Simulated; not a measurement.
# PrSi2Fe2, a composed functional: a self-consistent calculation at fixed positions

Program: an electronic-structure code (development build), plane waves with its own PAW datasets. The cell is a slab in vacuum. It was generated, and needn't be a real material.

## Input

Lengths are in Å, energies in eV and positions fractional. Keys for the starting density, mixing and convergence are left out.

```yaml
crystal:
  lattice:
    - [5.690884, 0.0, 0.0]
    - [1.387836, 3.751979, 0.0]
    - [0.0, 0.0, 13.246988]
  atoms:
    - { symbol: Pr, position: [0.058711, 0.9581, 0.032455] }
    - { symbol: Si, position: [0.412794, 0.348455, 0.128922] }
    - { symbol: Si, position: [0.951303, 0.565564, 0.203787] }
    - { symbol: Fe, position: [0.600241, 0.698911, 0.098292] }
    - { symbol: Fe, position: [0.770279, 0.138046, 0.238487] }
kpoints:
  mp_grid: { grid: [4, 5, 1], shift: [0.5, 0.0, 0.0] }
magnetization:
  spin_polarized: false
scf:
  occupations: { method: fermi_dirac }
  lower_state_search: standard
hamiltonian:
  pseudopotentials: { kind: paw }
  xc: { exchange: r2scan, correlation: pbe }
basis:
  ecutwfc: 500
```

## Result

- Free energy: -17189.9005 eV per cell, -3437.9801 eV per atom (its zero depends on the PAW datasets)
- Energy extrapolated to zero smearing: -17189.6546 eV per cell
- Valence electrons: 53
- k-points at the start of the run: 10
- Spin: not polarised

Electrons near each atom are the smooth valence density's integral over a sphere (radii in Å: Pr 1.40, Si 1.40, Fe 1.40). The spheres may overlap, only waves up to 11 Å⁻¹ are summed, and the values aren't ionic charges.

| Atom | Electrons |
|---|---|
| Pr 1 | 10.40 |
| Si 2 | 3.69 |
| Si 3 | 3.58 |
| Fe 4 | 15.85 |
| Fe 5 | 15.63 |

Long-wave Fourier components of the smooth valence density, as its integral over the cell times exp(-iG·r), in electrons:

| h k l | d, Å | Re | Im |
|---|---|---|---|
| 0 0 1 | 13.247 | 29.7 | -33.7 |
| 0 0 2 | 6.623 | -2.79 | -25.5 |
| 1 0 0 | 5.337 | -0.72 | 18.5 |
| 1 0 1 | 4.951 | 15.8 | 6.09 |
| 1 0 -1 | 4.951 | -19.4 | 1.82 |
| 0 0 3 | 4.416 | -3.34 | -4.94 |
| 1 0 2 | 4.156 | 7.38 | -6.08 |
| 1 0 -2 | 4.156 | -7.50 | -21.0 |
| 0 1 0 | 3.752 | 8.45 | 3.75 |
| 1 1 0 | 3.740 | 12.4 | -4.19 |
| 0 1 1 | 3.610 | 0.35 | 4.97 |
| 0 1 -1 | 3.610 | 5.22 | 15.1 |
| 1 1 1 | 3.599 | 5.09 | -17.0 |
| 1 1 -1 | 3.599 | 3.18 | -0.50 |

This state isn't known to be the ground state.
